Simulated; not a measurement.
# Lu2Ni4, a composed functional: a self-consistent calculation at fixed positions

Program: an electronic-structure code (development build), plane waves with its own PAW datasets. The cell is strained, with displaced atoms. It was generated, and needn't be a real material.

## Input

Lengths are in Å, energies in eV and positions fractional. Keys for the starting density, mixing and convergence are left out.

```yaml
crystal:
  lattice:
    - [-0.064298, 3.469682, 3.447537]
    - [3.543913, -0.047492, 3.430732]
    - [3.554459, 3.463423, -0.058039]
  atoms:
    - { symbol: Lu, position: [0.995358, 0.03355, 0.006008] }
    - { symbol: Lu, position: [0.256732, 0.246986, 0.236097] }
    - { symbol: Ni, position: [0.598164, 0.607542, 0.647456] }
    - { symbol: Ni, position: [0.130793, 0.620521, 0.642194] }
    - { symbol: Ni, position: [0.640048, 0.618768, 0.130203] }
    - { symbol: Ni, position: [0.636531, 0.126456, 0.623966] }
kpoints:
  mp_grid: { grid: [3, 3, 3], shift: [0, 0, 0] }
magnetization:
  spin_polarized: false
scf:
  occupations: { method: fermi_dirac, width: 0.0305 }
hamiltonian:
  pseudopotentials: { kind: paw }
  xc: { preset: r2scan0, exx: 0.155 }
basis:
  ecutwfc: 500
```

## Result

The hybrid ran on the mesh above. Its free energy and density were then corrected to a 5×5×5 mesh, by adding the change that an r2SCAN run showed between the two meshes.

- Free energy: -52856.8488 eV per cell, -8809.4748 eV per atom (its zero depends on the PAW datasets)
- Valence electrons: 122
- k-points at the start of the run: 14
- Spin: not polarised

Electrons near each atom are the smooth valence density's integral over a sphere (radii in Å: Lu 1.40, Ni 1.38). The spheres may overlap, only waves up to 11 Å⁻¹ are summed, and the values aren't ionic charges.

| Atom | Electrons |
|---|---|
| Lu 1 | 23.01 |
| Lu 2 | 22.99 |
| Ni 3 | 17.97 |
| Ni 4 | 17.99 |
| Ni 5 | 17.94 |
| Ni 6 | 17.96 |

Long-wave Fourier components of the smooth valence density, as its integral over the cell times exp(-iG·r), in electrons:

| h k l | d, Å | Re | Im |
|---|---|---|---|
| 1 0 0 | 4.088 | -2.91 | 1.86 |
| 0 0 1 | 4.080 | 2.31 | 3.34 |
| 0 1 0 | 4.063 | -3.91 | -4.40 |
| 1 1 1 | 3.990 | -8.13 | -1.72 |
| 0 1 1 | 3.580 | -2.20 | -6.60 |
| 1 0 1 | 3.490 | 3.42 | -1.23 |
| 1 1 0 | 3.467 | 4.22 | -2.37 |
| 1 -1 0 | 2.518 | 30.1 | 3.37 |
| 1 0 -1 | 2.518 | 29.9 | 1.73 |
| 1 1 2 | 2.480 | 29.3 | -3.60 |
| 0 1 -1 | 2.475 | 29.5 | 0.40 |
| 1 2 1 | 2.465 | 29.0 | -8.66 |
| 2 1 1 | 2.445 | 30.0 | -8.33 |
| 1 -1 -1 | 2.167 | 33.6 | 30.5 |

This state isn't known to be the ground state.
